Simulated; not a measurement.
# Ga6Pb2TeMg, a composed functional: a self-consistent calculation at fixed positions

Program: an electronic-structure code (development build), plane waves with its own PAW datasets. The cell is a known structure type with other elements put in, at an estimated volume. It was generated, and needn't be a real material.

## Input

Lengths are in Å, energies in eV and positions fractional. Keys for the starting density, mixing and convergence are left out.

```yaml
crystal:
  lattice:
    - [0.0, 4.490815, 4.490815]
    - [4.490815, 0.0, 4.490815]
    - [4.490815, 4.490815, 0.0]
  atoms:
    - { symbol: Ga, position: [0.7392, 0.2608, 0.2608] }
    - { symbol: Ga, position: [0.2608, 0.7392, 0.2608] }
    - { symbol: Ga, position: [0.2608, 0.7392, 0.7392] }
    - { symbol: Ga, position: [0.7392, 0.2608, 0.7392] }
    - { symbol: Ga, position: [0.2608, 0.2608, 0.7392] }
    - { symbol: Ga, position: [0.7392, 0.7392, 0.2608] }
    - { symbol: Pb, position: [0.25, 0.25, 0.25] }
    - { symbol: Pb, position: [0.75, 0.75, 0.75] }
    - { symbol: Te, position: [0.5, 0.5, 0.5] }
    - { symbol: Mg, position: [0.0, 0.0, 0.0] }
kpoints:
  mp_grid: { grid: [2, 2, 2], shift: [0, 0, 0] }
magnetization:
  spin_polarized: false
scf:
  occupations: { method: fermi_dirac }
hamiltonian:
  pseudopotentials: { kind: paw }
  xc:
    exchange: pbe
    correlation: pbe
    exx: [{ coeff: 0.256, omega: 0.693 }, { coeff: 0.043 }]
basis:
  ecutwfc: 420
```

## Result

The hybrid ran on the mesh above. Its free energy and density were then corrected to a 4×4×4 mesh, by adding the change that a PBE run showed between the two meshes.

- Free energy: -55409.3915 eV per cell, -5540.9391 eV per atom (its zero depends on the PAW datasets)
- Valence electrons: 132
- k-points at the start of the run: 3
- Spin: not polarised

Electrons near each atom are the smooth valence density's integral over a sphere (radii in Å: Ga 1.40, Pb 1.40, Te 1.40, Mg 1.40). The spheres may overlap, only waves up to 11 Å⁻¹ are summed, and the values aren't ionic charges.

| Atom | Electrons |
|---|---|
| Ga 1 | 12.52 |
| Ga 2 | 12.52 |
| Ga 3 | 12.52 |
| Ga 4 | 12.52 |
| Ga 5 | 12.52 |
| Ga 6 | 12.52 |
| Pb 7 | 12.14 |
| Pb 8 | 12.14 |
| Te 9 | 15.85 |
| Mg 10 | 9.82 |

Long-wave Fourier components of the smooth valence density, as its integral over the cell times exp(-iG·r), in electrons:

| h k l | d, Å | Re | Im |
|---|---|---|---|
| 0 0 1 | 5.186 | -8.83 | 0.00 |
| 0 1 0 | 5.186 | -8.83 | 0.00 |
| 1 0 0 | 5.186 | -8.83 | 0.00 |
| 1 1 1 | 5.186 | -8.83 | 0.00 |
| 0 1 1 | 4.491 | 21.8 | 0.00 |
| 1 0 1 | 4.491 | 21.8 | 0.00 |
| 1 1 0 | 4.491 | 21.8 | 0.00 |
| 0 1 -1 | 3.175 | 14.6 | 0.00 |
| 1 0 -1 | 3.175 | 14.6 | 0.00 |
| 1 1 2 | 3.175 | 14.6 | 0.00 |
| 1 2 1 | 3.175 | 14.6 | 0.00 |
| 1 -1 0 | 3.175 | 14.6 | 0.00 |
| 2 1 1 | 3.175 | 14.6 | 0.00 |
| 0 1 2 | 2.708 | -0.69 | 0.00 |

This state isn't known to be the ground state.
